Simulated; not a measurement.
# Br8Nb2, ωPBEh: a self-consistent calculation at fixed positions

Program: an electronic-structure code (development build), plane waves with its own PAW datasets. The cell is a known structure type with other elements put in, at an estimated volume. It was generated, and needn't be a real material.

## Input

Lengths are in Å, energies in eV and positions fractional. Keys for the starting density, mixing and convergence are left out.

```yaml
crystal:
  lattice:
    - [0.0, 7.203044, 0.0]
    - [4.140151, -3.601522, 4.669912]
    - [4.45325, 3.601522, -4.669912]
  atoms:
    - { symbol: Br, position: [0.66734, 0.19182, 0.85714] }
    - { symbol: Br, position: [0.33266, 0.80818, 0.14286] }
    - { symbol: Br, position: [0.26673, 0.7441, 0.69806] }
    - { symbol: Br, position: [0.22069, 0.2559, 0.30194] }
    - { symbol: Br, position: [0.73327, 0.2559, 0.30194] }
    - { symbol: Br, position: [0.77931, 0.7441, 0.69806] }
    - { symbol: Br, position: [0.2132, 0.24133, 0.81493] }
    - { symbol: Br, position: [0.7868, 0.75867, 0.18507] }
    - { symbol: Nb, position: [0.22198, 0.0, 0.0] }
    - { symbol: Nb, position: [0.77802, 0.0, 0.0] }
kpoints:
  mp_grid: { grid: [2, 2, 2], shift: [0, 0, 0] }
magnetization:
  spin_polarized: false
scf:
  occupations: { method: fermi_dirac }
hamiltonian:
  pseudopotentials: { kind: paw }
  xc: wpbeh
basis:
  ecutwfc: 420
```

## Result

The hybrid ran on the mesh above. Its free energy and density were then corrected to a 3×3×3 mesh, by adding the change that a PBE run showed between the two meshes.

- Free energy: -31391.4051 eV per cell, -3139.1405 eV per atom (its zero depends on the PAW datasets)
- Valence electrons: 82
- k-points at the start of the run: 6
- Spin: not polarised

Electrons near each atom are the smooth valence density's integral over a sphere (radii in Å: Br 1.40, Nb 1.40). The spheres may overlap, only waves up to 11 Å⁻¹ are summed, and the values aren't ionic charges.

| Atom | Electrons |
|---|---|
| Br 1 | 6.23 |
| Br 2 | 6.23 |
| Br 3 | 6.15 |
| Br 4 | 6.15 |
| Br 5 | 6.15 |
| Br 6 | 6.15 |
| Br 7 | 6.17 |
| Br 8 | 6.17 |
| Nb 9 | 11.37 |
| Nb 10 | 11.37 |

Long-wave Fourier components of the smooth valence density, as its integral over the cell times exp(-iG·r), in electrons:

| h k l | d, Å | Re | Im |
|---|---|---|---|
| 0 0 1 | 6.430 | 26.1 | 0.00 |
| 0 1 0 | 6.219 | 25.4 | 0.00 |
| 1 0 0 | 5.704 | 1.61 | 0.00 |
| 1 -1 1 | 5.704 | 1.61 | 0.00 |
| 1 -1 0 | 5.519 | 3.34 | 0.00 |
| 1 0 1 | 5.519 | 3.34 | 0.00 |
| 0 1 -1 | 4.670 | 24.1 | 0.00 |
| 0 1 1 | 4.294 | 17.8 | 0.00 |
| 1 0 -1 | 3.603 | -0.69 | 0.00 |
| 1 -1 2 | 3.603 | -0.69 | 0.00 |
| 2 -1 1 | 3.602 | -14.6 | 0.00 |
| 1 1 0 | 3.528 | 0.45 | 0.00 |
| 1 -2 1 | 3.528 | 0.45 | 0.00 |
| 1 0 2 | 3.465 | 0.89 | 0.00 |

This state isn't known to be the ground state.
